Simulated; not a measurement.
# Mn4V4, PBE: a self-consistent calculation at fixed positions

Program: an electronic-structure code (development build), plane waves with its own PAW datasets. The cell is disordered. It was generated, and needn't be a real material.

## Input

Lengths are in Å, energies in eV and positions fractional. Keys for the starting density, mixing and convergence are left out.

```yaml
crystal:
  lattice:
    - [4.775721, -0.573443, 1.031481]
    - [0.101513, 4.715638, 0.534307]
    - [-0.283073, 0.693297, 4.630628]
  atoms:
    - { symbol: Mn, position: [0.575424, 0.02546, 0.190011] }
    - { symbol: Mn, position: [0.876772, 0.290081, 0.54667] }
    - { symbol: Mn, position: [0.413252, 0.187903, 0.735375] }
    - { symbol: Mn, position: [0.539933, 0.519081, 0.271828] }
    - { symbol: V, position: [0.98087, 0.897868, 0.935015] }
    - { symbol: V, position: [0.562795, 0.718274, 0.745933] }
    - { symbol: V, position: [0.136838, 0.405774, 0.057935] }
    - { symbol: V, position: [0.138948, 0.759322, 0.425037] }
kpoints:
  mp_grid: { grid: [4, 4, 4], shift: [0.5, 0.5, 0.5] }
magnetization:
  spin_polarized: false
scf:
  occupations: { method: fermi_dirac }
  lower_state_search: "off"
hamiltonian:
  pseudopotentials: { kind: paw }
  xc: pbe
basis:
  ecutwfc: 420
```

## Result

- Free energy: -27242.0449 eV per cell, -3405.2556 eV per atom (its zero depends on the PAW datasets)
- Energy extrapolated to zero smearing: -27241.8254 eV per cell
- Valence electrons: 112
- k-points at the start of the run: 32
- Spin: not polarised

Electrons near each atom are the smooth valence density's integral over a sphere (radii in Å: Mn 1.40, V 1.40). The spheres may overlap, only waves up to 11 Å⁻¹ are summed, and the values aren't ionic charges.

| Atom | Electrons |
|---|---|
| Mn 1 | 14.96 |
| Mn 2 | 14.95 |
| Mn 3 | 15.18 |
| Mn 4 | 15.20 |
| V 5 | 12.70 |
| V 6 | 12.52 |
| V 7 | 12.54 |
| V 8 | 12.45 |

Long-wave Fourier components of the smooth valence density, as its integral over the cell times exp(-iG·r), in electrons:

| h k l | d, Å | Re | Im |
|---|---|---|---|
| 1 0 0 | 4.847 | -11.1 | 0.39 |
| 0 1 0 | 4.560 | -0.21 | -3.16 |
| 0 0 1 | 4.479 | -0.48 | -1.86 |
| 0 1 1 | 3.737 | 11.9 | 10.7 |
| 1 0 1 | 3.578 | 1.38 | -1.64 |
| 1 -1 0 | 3.520 | -2.16 | 2.64 |
| 1 1 0 | 3.153 | 1.26 | 4.49 |
| 1 0 -1 | 3.062 | -1.72 | -7.68 |
| 1 1 1 | 3.018 | -9.20 | 6.02 |
| 1 -1 -1 | 2.905 | 8.66 | -2.61 |
| 0 1 -1 | 2.837 | 2.30 | -4.54 |
| 1 -1 1 | 2.648 | 18.2 | 13.2 |
| 2 0 0 | 2.424 | 26.8 | -11.6 |
| 0 2 1 | 2.297 | 22.5 | -20.3 |

This state isn't known to be the ground state.
